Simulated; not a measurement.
# ZnSn, PBE: a self-consistent calculation at fixed positions

Program: an electronic-structure code (development build), plane waves with its own PAW datasets. The system is an isolated atom, molecule or cluster in a periodic box.

## Input

Lengths are in Å, energies in eV and positions fractional. Keys for the starting density, mixing and convergence are left out.

```yaml
crystal:
  lattice:
    - [5.446205, 0.0, 0.0]
    - [0.0, 8.712221, 0.0]
    - [0.0, 0.0, 9.39687]
  atoms:
    - { symbol: Zn, position: [0.739744, 0.51864, 0.754152] }
    - { symbol: Sn, position: [0.705511, 0.869291, 0.542085] }
kpoints:
  mp_grid: { grid: [1, 1, 1], shift: [0.0, 0.0, 0.0] }
magnetization:
  spin_polarized: false
scf:
  occupations: { method: fermi_dirac }
  lower_state_search: "off"
hamiltonian:
  pseudopotentials: { kind: paw }
  xc: pbe
basis:
  ecutwfc: 420
```

## Result

- Free energy: -9339.1632 eV per cell, -4669.5816 eV per atom (its zero depends on the PAW datasets)
- Energy extrapolated to zero smearing: -9339.0080 eV per cell
- Valence electrons: 26
- k-points at the start of the run: 1
- Spin: not polarised

Electrons near each atom are the smooth valence density's integral over a sphere (radii in Å: Zn 1.40, Sn 1.40). The spheres may overlap, only waves up to 11 Å⁻¹ are summed, and the values aren't ionic charges.

| Atom | Electrons |
|---|---|
| Zn 1 | 10.79 |
| Sn 2 | 11.93 |

Long-wave Fourier components of the smooth valence density, as its integral over the cell times exp(-iG·r), in electrons:

| h k l | d, Å | Re | Im |
|---|---|---|---|
| 0 0 1 | 9.397 | -12.2 | 14.8 |
| 0 1 0 | 8.712 | -2.59 | 10.7 |
| 0 1 1 | 6.389 | -11.6 | -17.1 |
| 0 1 -1 | 6.389 | -4.55 | 0.27 |
| 1 0 0 | 5.446 | -3.88 | 21.6 |
| 1 0 1 | 4.712 | -9.94 | -11.3 |
| 1 0 -1 | 4.712 | 15.7 | -8.44 |
| 0 0 2 | 4.698 | -0.97 | -4.85 |
| 1 1 0 | 4.618 | -10.2 | -5.14 |
| 1 -1 0 | 4.618 | 7.41 | -0.62 |
| 0 2 0 | 4.356 | 8.86 | 7.84 |
| 1 1 1 | 4.145 | 17.3 | -7.60 |
| 1 1 -1 | 4.145 | 0.32 | -1.80 |
| 1 -1 1 | 4.145 | 2.19 | -5.55 |

This state isn't known to be the ground state.
